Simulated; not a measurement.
# As4Sr4Tl4, r2SCAN: a self-consistent calculation at fixed positions

Program: an electronic-structure code (development build), plane waves with its own PAW datasets. The cell is a known structure type with other elements put in, at an estimated volume. It was generated, and needn't be a real material.

## Input

Lengths are in Å, energies in eV and positions fractional. Keys for the starting density, mixing and convergence are left out.

```yaml
crystal:
  lattice:
    - [8.270198, 0.0, 0.0]
    - [0.0, 4.884585, 0.0]
    - [0.0, 0.0, 8.696915]
  atoms:
    - { symbol: As, position: [0.27496, 0.25, 0.40622] }
    - { symbol: As, position: [0.22504, 0.75, 0.90622] }
    - { symbol: As, position: [0.77496, 0.25, 0.09378] }
    - { symbol: As, position: [0.72504, 0.75, 0.59378] }
    - { symbol: Sr, position: [0.00642, 0.25, 0.70636] }
    - { symbol: Sr, position: [0.49358, 0.75, 0.20636] }
    - { symbol: Sr, position: [0.50642, 0.25, 0.79364] }
    - { symbol: Sr, position: [0.99358, 0.75, 0.29364] }
    - { symbol: Tl, position: [0.157, 0.25, 0.074] }
    - { symbol: Tl, position: [0.343, 0.75, 0.574] }
    - { symbol: Tl, position: [0.657, 0.25, 0.426] }
    - { symbol: Tl, position: [0.843, 0.75, 0.926] }
kpoints:
  mp_grid: { grid: [2, 4, 2], shift: [0.0, 0.5, 0.0] }
magnetization:
  spin_polarized: false
scf:
  occupations: { method: fermi_dirac }
  lower_state_search: "off"
hamiltonian:
  pseudopotentials: { kind: paw }
  xc: r2scan
basis:
  ecutwfc: 500
```

## Result

- Free energy: -79520.5483 eV per cell, -6626.7124 eV per atom (its zero depends on the PAW datasets)
- Energy extrapolated to zero smearing: -79520.4885 eV per cell
- Valence electrons: 152
- k-points at the start of the run: 8
- Spin: not polarised

Electrons near each atom are the smooth valence density's integral over a sphere (radii in Å: As 1.40, Sr 1.40, Tl 1.40). The spheres may overlap, only waves up to 11 Å⁻¹ are summed, and the values aren't ionic charges.

| Atom | Electrons |
|---|---|
| As 1 | 13.99 |
| As 2 | 13.99 |
| As 3 | 13.99 |
| As 4 | 13.99 |
| Sr 5 | 7.97 |
| Sr 6 | 7.97 |
| Sr 7 | 7.97 |
| Sr 8 | 7.97 |
| Tl 9 | 11.36 |
| Tl 10 | 11.36 |
| Tl 11 | 11.36 |
| Tl 12 | 11.36 |

Long-wave Fourier components of the smooth valence density, as its integral over the cell times exp(-iG·r), in electrons:

| h k l | d, Å | Re | Im |
|---|---|---|---|
| 1 0 1 | 5.993 | 20.1 | 0.00 |
| 1 0 -1 | 5.993 | 20.1 | 0.00 |
| 0 0 2 | 4.348 | 19.1 | 0.00 |
| 0 1 1 | 4.259 | -19.4 | 0.00 |
| 0 1 -1 | 4.259 | 19.4 | 0.00 |
| 2 0 0 | 4.135 | -35.4 | 0.00 |
| 1 0 2 | 3.849 | 19.0 | 0.00 |
| 1 0 -2 | 3.849 | -19.0 | 0.00 |
| 1 1 1 | 3.786 | 12.8 | 0.00 |
| 1 1 -1 | 3.786 | 12.8 | 0.00 |
| 1 -1 1 | 3.786 | -12.8 | 0.00 |
| 1 -1 -1 | 3.786 | -12.8 | 0.00 |
| 2 0 1 | 3.735 | -4.44 | 0.00 |
| 2 0 -1 | 3.735 | 4.44 | 0.00 |

This state isn't known to be the ground state.
